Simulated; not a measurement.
# Th, PBEsol: a self-consistent calculation at fixed positions

Program: an electronic-structure code (development build), plane waves with its own PAW datasets. The cell is a known structure type with other elements put in, at an estimated volume. It was generated, and needn't be a real material.

## Input

Lengths are in Å, energies in eV and positions fractional. Keys for the starting density, mixing and convergence are left out.

```yaml
crystal:
  lattice:
    - [0.0, 2.615989, 2.615989]
    - [2.615989, 0.0, 2.615989]
    - [2.615989, 2.615989, 0.0]
  atoms:
    - { symbol: Th, position: [0.0, 0.0, 0.0] }
kpoints:
  mp_grid: { grid: [6, 6, 6], shift: [0.0, 0.0, 0.0] }
magnetization:
  spin_polarized: false
scf:
  occupations: { method: fermi_dirac, width: 0.1056 }
  lower_state_search: "off"
hamiltonian:
  pseudopotentials: { kind: paw }
  xc: pbesol
basis:
  ecutwfc: 420
```

## Result

- Free energy: -13056.0843 eV per cell, -13056.0843 eV per atom (its zero depends on the PAW datasets)
- Energy extrapolated to zero smearing: -13056.0621 eV per cell
- Valence electrons: 12
- k-points at the start of the run: 16
- Spin: not polarised

Electrons near each atom are the smooth valence density's integral over a sphere (radii in Å: Th 1.40). The spheres may overlap, only waves up to 11 Å⁻¹ are summed, and the values aren't ionic charges.

| Atom | Electrons |
|---|---|
| Th 1 | 8.54 |

Long-wave Fourier components of the smooth valence density, as its integral over the cell times exp(-iG·r), in electrons:

| h k l | d, Å | Re | Im |
|---|---|---|---|
| 0 0 1 | 3.021 | 3.78 | 0.00 |
| 0 1 0 | 3.021 | 3.78 | 0.00 |
| 1 0 0 | 3.021 | 3.78 | 0.00 |
| 1 1 1 | 3.021 | 3.78 | 0.00 |
| 0 1 1 | 2.616 | 2.71 | 0.00 |
| 1 0 1 | 2.616 | 2.71 | 0.00 |
| 1 1 0 | 2.616 | 2.71 | 0.00 |
| 0 1 -1 | 1.850 | 0.69 | 0.00 |
| 1 0 -1 | 1.850 | 0.69 | 0.00 |
| 1 1 2 | 1.850 | 0.69 | 0.00 |
| 1 2 1 | 1.850 | 0.69 | 0.00 |
| 1 -1 0 | 1.850 | 0.69 | 0.00 |
| 2 1 1 | 1.850 | 0.69 | 0.00 |
| 0 1 2 | 1.577 | -0.04 | 0.00 |

This state isn't known to be the ground state.
